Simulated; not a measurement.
# Sc4, PBE: a self-consistent calculation at fixed positions

Program: an electronic-structure code (development build), plane waves with its own PAW datasets. The cell is strained, with displaced atoms. It was generated, and needn't be a real material.

## Input

Lengths are in Å, energies in eV and positions fractional. Keys for the starting density, mixing and convergence are left out.

```yaml
crystal:
  lattice:
    - [4.860197, 2.879034, 0.02049]
    - [-1.537984, 2.736865, -0.011363]
    - [3.224471, 0.064828, 5.137298]
  atoms:
    - { symbol: Sc, position: [0.032443, 0.622758, 0.25912] }
    - { symbol: Sc, position: [0.448435, 0.288864, 0.332707] }
    - { symbol: Sc, position: [0.401915, 0.969206, 0.84043] }
    - { symbol: Sc, position: [0.824611, 0.389278, 0.832783] }
kpoints:
  mp_grid: { grid: [4, 6, 4], shift: [0.5, 0.5, 0.0] }
magnetization:
  spin_polarized: false
scf:
  occupations: { method: fermi_dirac }
  lower_state_search: "off"
hamiltonian:
  pseudopotentials: { kind: paw }
  xc: pbe
basis:
  ecutwfc: 420
```

## Result

- Free energy: -8542.1241 eV per cell, -2135.5310 eV per atom (its zero depends on the PAW datasets)
- Energy extrapolated to zero smearing: -8542.0217 eV per cell
- Valence electrons: 44
- k-points at the start of the run: 48
- Spin: not polarised

Electrons near each atom are the smooth valence density's integral over a sphere (radii in Å: Sc 1.40). The spheres may overlap, only waves up to 11 Å⁻¹ are summed, and the values aren't ionic charges.

| Atom | Electrons |
|---|---|
| Sc 1 | 9.64 |
| Sc 2 | 9.60 |
| Sc 3 | 9.74 |
| Sc 4 | 9.61 |

Long-wave Fourier components of the smooth valence density, as its integral over the cell times exp(-iG·r), in electrons:

| h k l | d, Å | Re | Im |
|---|---|---|---|
| 0 0 1 | 5.121 | 4.33 | -1.39 |
| 1 0 1 | 4.961 | -5.02 | -1.33 |
| 1 0 0 | 4.930 | -2.91 | -1.82 |
| 0 1 -1 | 3.007 | 0.41 | -5.36 |
| 0 1 0 | 2.995 | -4.60 | -4.54 |
| 1 0 2 | 2.931 | -2.06 | -5.45 |
| 1 0 -1 | 2.912 | 5.88 | 4.54 |
| 2 0 1 | 2.824 | -11.4 | -7.15 |
| 1 1 0 | 2.770 | -6.51 | 0.78 |
| 1 -1 1 | 2.717 | -10.0 | -6.66 |
| 0 0 2 | 2.561 | -13.2 | 14.9 |
| 2 0 2 | 2.481 | -16.8 | -0.71 |
| 2 0 0 | 2.465 | 7.60 | 10.2 |
| 1 1 -1 | 2.439 | -17.3 | -8.57 |

This state isn't known to be the ground state.
